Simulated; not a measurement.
# CH4, PBEsol: a self-consistent calculation at fixed positions

Program: an electronic-structure code (development build), plane waves with its own PAW datasets. The system is an isolated atom, molecule or cluster in a periodic box.

## Input

Lengths are in Å, energies in eV and positions fractional. Keys for the starting density, mixing and convergence are left out.

```yaml
crystal:
  lattice:
    - [12.883564, 0.0, 0.0]
    - [0.0, 12.651433, 0.0]
    - [0.0, 0.0, 12.90925]
  atoms:
    - { symbol: C, position: [0.497867323, 0.511742219, 0.515531099] }
    - { symbol: H, position: [0.497501658, 0.441946606, 0.566879702] }
    - { symbol: H, position: [0.566016199, 0.543695115, 0.53342741] }
    - { symbol: H, position: [0.433983801, 0.558053394, 0.527205119] }
    - { symbol: H, position: [0.498447038, 0.489216783, 0.433120298] }
kpoints:
  mp_grid: { grid: [1, 1, 1], shift: [0.0, 0.0, 0.0] }
magnetization:
  spin_polarized: false
scf:
  occupations: { method: gaussian, width: 0.1672 }
  lower_state_search: "off"
hamiltonian:
  pseudopotentials: { kind: paw }
  xc: pbesol
basis:
  ecutwfc: 420
```

## Result

- Free energy: -310.0172 eV per cell, -62.0034 eV per atom (its zero depends on the PAW datasets)
- Energy extrapolated to zero smearing: -310.0172 eV per cell
- Valence electrons: 8
- k-points at the start of the run: 1
- Spin: not polarised

Electrons near each atom are the smooth valence density's integral over a sphere (radii in Å: C 1.06, H 0.66). The spheres may overlap, only waves up to 11 Å⁻¹ are summed, and the values aren't ionic charges.

| Atom | Electrons |
|---|---|
| C 1 | 4.76 |
| H 2 | 0.85 |
| H 3 | 1.00 |
| H 4 | 0.95 |
| H 5 | 0.85 |

Long-wave Fourier components of the smooth valence density, as its integral over the cell times exp(-iG·r), in electrons:

| h k l | d, Å | Re | Im |
|---|---|---|---|
| 0 0 1 | 12.909 | -7.58 | 0.74 |
| 1 0 0 | 12.884 | -7.63 | -0.08 |
| 0 1 0 | 12.651 | -7.61 | 0.48 |
| 1 0 1 | 9.119 | 7.23 | -0.62 |
| 1 0 -1 | 9.119 | 7.23 | 0.78 |
| 0 1 1 | 9.036 | 7.18 | -1.17 |
| 0 1 -1 | 9.036 | 7.24 | 0.20 |
| 1 1 0 | 9.027 | 7.29 | -0.36 |
| 1 -1 0 | 9.027 | 7.24 | 0.49 |
| 1 1 1 | 7.398 | -6.88 | 1.01 |
| 1 1 -1 | 7.398 | -6.93 | -0.27 |
| 1 -1 1 | 7.398 | -6.88 | 0.14 |
| 1 -1 -1 | 7.398 | -6.84 | -1.14 |
| 0 0 2 | 6.455 | 6.44 | -1.35 |

This state isn't known to be the ground state.
